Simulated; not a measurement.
# Ge2Ca4, r2SCAN with spin-orbit coupling: a self-consistent calculation at fixed positions

Program: an electronic-structure code (development build), plane waves with its own PAW datasets. The cell is strained, with displaced atoms. It was generated, and needn't be a real material.

## Input

Lengths are in Å, energies in eV and positions fractional. Keys for the starting density, mixing and convergence are left out.

```yaml
crystal:
  lattice:
    - [2.878906, 4.813872, -0.060726]
    - [-2.639689, 4.67576, 0.011806]
    - [-0.094448, -0.036778, 7.281711]
  atoms:
    - { symbol: Ge, position: [0.331702, 0.279581, 0.332356] }
    - { symbol: Ge, position: [0.647723, 0.69285, 0.785188] }
    - { symbol: Ca, position: [0.99288, 0.010066, 0.097907] }
    - { symbol: Ca, position: [0.987988, 0.029073, 0.533622] }
    - { symbol: Ca, position: [0.301315, 0.404594, 0.815352] }
    - { symbol: Ca, position: [0.6471, 0.651466, 0.297892] }
kpoints:
  mp_grid: { grid: [4, 4, 3], shift: [0.5, 0.5, 0.5] }
magnetization:
  noncollinear: true
  spin_orbit: true
scf:
  occupations: { method: fermi_dirac }
hamiltonian:
  pseudopotentials: { kind: paw_fr }
  xc: r2scan
basis:
  ecutwfc: 500
```

## Result

- Free energy: -15887.1220 eV per cell, -2647.8537 eV per atom (its zero depends on the PAW datasets)
- Energy extrapolated to zero smearing: -15887.1011 eV per cell
- Valence electrons: 68
- k-points at the start of the run: 24
- Spin: spinor wavefunctions, with every site's spin moment under 0.01 μB

Electrons near each atom are the smooth valence density's integral over a sphere (radii in Å: Ge 1.40, Ca 1.40). The spheres may overlap, only waves up to 11 Å⁻¹ are summed, and the values aren't ionic charges.

| Atom | Electrons |
|---|---|
| Ge 1 | 12.77 |
| Ge 2 | 12.71 |
| Ca 3 | 8.35 |
| Ca 4 | 8.36 |
| Ca 5 | 8.35 |
| Ca 6 | 8.39 |

Long-wave Fourier components of the smooth valence density, as the integral over the cell of the density times exp(-iG·r), in electrons:

| h k l | d, Å | Re | Im |
|---|---|---|---|
| 0 0 1 | 7.280 | -4.10 | -2.08 |
| 1 0 0 | 4.872 | -5.12 | -1.07 |
| 1 1 0 | 4.740 | -5.09 | -3.29 |
| 0 1 0 | 4.665 | -2.20 | -0.52 |
| 1 0 -1 | 4.101 | 6.73 | 4.77 |
| 1 0 1 | 3.998 | -5.69 | 0.10 |
| 1 1 -1 | 3.989 | -1.73 | 0.11 |
| 0 1 1 | 3.959 | -13.0 | -0.45 |
| 1 1 1 | 3.956 | 5.16 | -1.17 |
| 0 1 -1 | 3.897 | 9.11 | 11.3 |
| 0 0 2 | 3.640 | -16.9 | 13.6 |
| 1 0 -2 | 2.955 | 12.7 | 14.8 |
| 1 1 -2 | 2.900 | 20.3 | 21.9 |
| 0 1 2 | 2.894 | 19.3 | -20.9 |

This state isn't known to be the ground state.
